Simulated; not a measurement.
# Bi2Nd6Cu, PBE: a self-consistent calculation at fixed positions

Program: an electronic-structure code (development build), plane waves with its own PAW datasets. The cell is a known structure type with other elements put in, at an estimated volume. It was generated, and needn't be a real material.

## Input

Lengths are in Å, energies in eV and positions fractional. Keys for the starting density, mixing and convergence are left out.

```yaml
crystal:
  lattice:
    - [4.16668946, 7.21691696, 0.0]
    - [-4.16668946, 7.21691696, 0.0]
    - [0.0, 0.0, 4.22745478]
  atoms:
    - { symbol: Bi, position: [0.3333, 0.3334, 0.5] }
    - { symbol: Bi, position: [0.6667, 0.6666, 0.5] }
    - { symbol: Nd, position: [0.23822, 0.76178, 0.5], spin: 3.0 }
    - { symbol: Nd, position: [0.76178, 0.0, 0.5], spin: 3.0 }
    - { symbol: Nd, position: [0.0, 0.23822, 0.5], spin: 3.0 }
    - { symbol: Nd, position: [0.59838, 0.40162, 0.0], spin: 3.0 }
    - { symbol: Nd, position: [0.40162, 0.0, 0.0], spin: 3.0 }
    - { symbol: Nd, position: [0.0, 0.59838, 0.0], spin: 3.0 }
    - { symbol: Cu, position: [0.0, 0.0, 0.0], spin: 1.0 }
kpoints:
  mp_grid: { grid: [3, 3, 4], shift: [0.0, 0.0, 0.0] }
magnetization:
  spin_polarized: true
scf:
  occupations: { method: fermi_dirac }
hamiltonian:
  pseudopotentials: { kind: paw }
  xc: pbe
basis:
  ecutwfc: 420
```

## Result

- Free energy: -75408.3020 eV per cell, -8378.7002 eV per atom (its zero depends on the PAW datasets)
- Energy extrapolated to zero smearing: -75407.8676 eV per cell
- Valence electrons: 133
- k-points at the start of the run: 19 (the crystal's symmetry wasn't imposed)
- Spin: collinear
- Total spin moment of the cell: about 25.0 μB

Electrons near each atom are the smooth valence density's integral over a sphere (radii in Å: Bi 1.40, Nd 1.40, Cu 1.40). The spheres may overlap, only waves up to 11 Å⁻¹ are summed, and the values aren't ionic charges. The spin moments are the program's own, from other spheres that don't overlap.

| Atom | Electrons | Spin moment, μB |
|---|---|---|
| Bi 1 | 13.09 | -0.06 |
| Bi 2 | 13.09 | -0.06 |
| Nd 3 | 11.66 | 3.51 |
| Nd 4 | 11.66 | 3.51 |
| Nd 5 | 11.66 | 3.51 |
| Nd 6 | 11.62 | 3.68 |
| Nd 7 | 11.62 | 3.68 |
| Nd 8 | 11.62 | 3.68 |
| Cu 9 | 18.64 | 0.08 |

Long-wave Fourier components of the smooth valence density, as its integral over the cell times exp(-iG·r), in electrons:

| h k l | d, Å | Re | Im |
|---|---|---|---|
| 0 1 0 | 7.217 | 11.1 | 0.00 |
| 1 0 0 | 7.217 | 11.1 | 0.00 |
| 1 1 0 | 7.217 | 11.1 | 0.00 |
| 0 0 1 | 4.228 | -4.78 | 0.00 |
| 1 -1 0 | 4.167 | 18.0 | -2.35 |
| 1 2 0 | 4.167 | 18.0 | -2.35 |
| 2 1 0 | 4.167 | 18.0 | 2.36 |
| 0 1 1 | 3.648 | 10.9 | 0.00 |
| 0 1 -1 | 3.648 | 10.9 | 0.00 |
| 1 0 1 | 3.648 | 10.9 | 0.00 |
| 1 0 -1 | 3.648 | 10.9 | 0.00 |
| 1 1 1 | 3.648 | 10.9 | 0.00 |
| 1 1 -1 | 3.648 | 10.9 | 0.00 |
| 0 2 0 | 3.608 | 11.7 | 0.00 |

This state isn't known to be the ground state. An open f shell has many self-consistent states, and a run often ends in a higher one.
